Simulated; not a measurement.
# AuF6Ca, r2SCAN: a self-consistent calculation at fixed positions

Program: an electronic-structure code (development build), plane waves with its own PAW datasets. The cell is a known structure type with other elements put in, then strained and with its atoms displaced. It was generated, and needn't be a real material.

## Input

Lengths are in Å, energies in eV and positions fractional. Keys for the starting density, mixing and convergence are left out.

```yaml
crystal:
  lattice:
    - [5.134496, 0.11785, -0.008443]
    - [-2.465187, 4.380717, -0.040484]
    - [-2.541166, 1.372421, 4.887313]
  atoms:
    - { symbol: Au, position: [0.000975, 0.976936, 0.019057] }
    - { symbol: F, position: [0.258792, 0.084806, 0.804683] }
    - { symbol: F, position: [0.895693, 0.3739, 0.764418] }
    - { symbol: F, position: [0.626283, 0.769508, 0.775595] }
    - { symbol: F, position: [0.755223, 0.917738, 0.195387] }
    - { symbol: F, position: [0.095122, 0.648083, 0.201712] }
    - { symbol: F, position: [0.368157, 0.243486, 0.208907] }
    - { symbol: Ca, position: [0.499529, 0.510203, 0.504272] }
kpoints:
  mp_grid: { grid: [4, 4, 4], shift: [0.0, 0.0, 0.5] }
magnetization:
  spin_polarized: false
scf:
  occupations: { method: fermi_dirac, width: 0.0808 }
  lower_state_search: "off"
hamiltonian:
  pseudopotentials: { kind: paw }
  xc: r2scan
basis:
  ecutwfc: 500
```

## Result

- Free energy: -19841.1832 eV per cell, -2480.1479 eV per atom (its zero depends on the PAW datasets)
- Energy extrapolated to zero smearing: -19841.1133 eV per cell
- Valence electrons: 71
- k-points at the start of the run: 32
- Spin: not polarised

Electrons near each atom are the smooth valence density's integral over a sphere (radii in Å: Au 1.40, F 0.96, Ca 1.40). The spheres may overlap, only waves up to 11 Å⁻¹ are summed, and the values aren't ionic charges.

| Atom | Electrons |
|---|---|
| Au 1 | 19.44 |
| F 2 | 6.75 |
| F 3 | 6.73 |
| F 4 | 6.80 |
| F 5 | 6.84 |
| F 6 | 6.96 |
| F 7 | 6.80 |
| Ca 8 | 8.64 |

Long-wave Fourier components of the smooth valence density, as its integral over the cell times exp(-iG·r), in electrons:

| h k l | d, Å | Re | Im |
|---|---|---|---|
| 0 0 1 | 4.897 | 17.1 | -1.07 |
| 1 0 0 | 4.316 | 8.56 | 0.06 |
| 0 1 0 | 4.270 | 10.8 | 2.87 |
| 1 -1 -1 | 4.167 | 10.3 | -0.65 |
| 1 0 -1 | 3.879 | 24.5 | 1.27 |
| 0 1 1 | 3.764 | 24.9 | -0.18 |
| 1 -1 0 | 3.759 | 22.0 | -2.47 |
| 0 1 -1 | 2.857 | 15.5 | 3.38 |
| 1 0 1 | 2.836 | 12.6 | -3.13 |
| 1 -1 -2 | 2.797 | 13.2 | 0.88 |
| 1 1 0 | 2.614 | 1.16 | 1.56 |
| 2 -1 -1 | 2.565 | -0.51 | 0.53 |
| 1 -2 -1 | 2.513 | 0.61 | -1.55 |
| 1 0 -2 | 2.480 | 2.36 | 2.45 |

This state isn't known to be the ground state.
